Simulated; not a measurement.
# TlAlF4, a composed functional: a self-consistent calculation at fixed positions

Program: an electronic-structure code (development build), plane waves with its own PAW datasets. The cell is strained, with displaced atoms. It was generated, and needn't be a real material.

## Input

Lengths are in Å, energies in eV and positions fractional. Keys for the starting density, mixing and convergence are left out.

```yaml
crystal:
  lattice:
    - [3.611496, -0.012336, -0.002404]
    - [-0.012336, 3.59455, -0.005233]
    - [-0.004232, -0.009214, 6.327723]
  atoms:
    - { symbol: Tl, position: [0.982843, 0.002565, 0.988228] }
    - { symbol: Al, position: [0.496158, 0.489341, 0.504486] }
    - { symbol: F, position: [0.503321, 0.985302, 0.493324] }
    - { symbol: F, position: [0.011431, 0.505362, 0.508036] }
    - { symbol: F, position: [0.480481, 0.498782, 0.199112] }
    - { symbol: F, position: [0.489936, 0.512145, 0.789157] }
kpoints:
  mp_grid: { grid: [5, 5, 3], shift: [0.0, 0.0, 0.5] }
magnetization:
  spin_polarized: false
scf:
  occupations: { method: fermi_dirac, width: 0.1279 }
  lower_state_search: "off"
hamiltonian:
  pseudopotentials: { kind: paw }
  xc: { exchange: r2scan, correlation: pbe }
basis:
  ecutwfc: 500
```

## Result

- Free energy: -15243.8253 eV per cell, -2540.6375 eV per atom (its zero depends on the PAW datasets)
- Energy extrapolated to zero smearing: -15243.8253 eV per cell
- Valence electrons: 44
- k-points at the start of the run: 38
- Spin: not polarised

Electrons near each atom are the smooth valence density's integral over a sphere (radii in Å: Tl 1.40, Al 1.40, F 0.96). The spheres may overlap, only waves up to 11 Å⁻¹ are summed, and the values aren't ionic charges.

| Atom | Electrons |
|---|---|
| Tl 1 | 11.11 |
| Al 2 | 4.43 |
| F 3 | 6.87 |
| F 4 | 6.87 |
| F 5 | 6.76 |
| F 6 | 6.80 |

Long-wave Fourier components of the smooth valence density, as its integral over the cell times exp(-iG·r), in electrons:

| h k l | d, Å | Re | Im |
|---|---|---|---|
| 0 0 1 | 6.328 | -0.52 | 1.04 |
| 1 0 0 | 3.611 | -4.55 | -0.58 |
| 0 1 0 | 3.595 | -4.55 | 0.99 |
| 0 0 2 | 3.164 | 9.36 | 0.23 |
| 1 0 -1 | 3.138 | 4.86 | -0.11 |
| 1 0 1 | 3.135 | 4.16 | 1.69 |
| 0 1 -1 | 3.129 | 4.97 | -0.63 |
| 0 1 1 | 3.122 | 4.07 | -0.82 |
| 1 -1 0 | 2.556 | 5.81 | 2.76 |
| 1 1 0 | 2.539 | 5.81 | 1.30 |
| 1 0 -2 | 2.381 | 13.4 | 0.54 |
| 0 1 -2 | 2.378 | 13.3 | -2.05 |
| 1 0 2 | 2.378 | 12.8 | 1.53 |
| 0 1 2 | 2.372 | 12.9 | 2.48 |

This state isn't known to be the ground state.
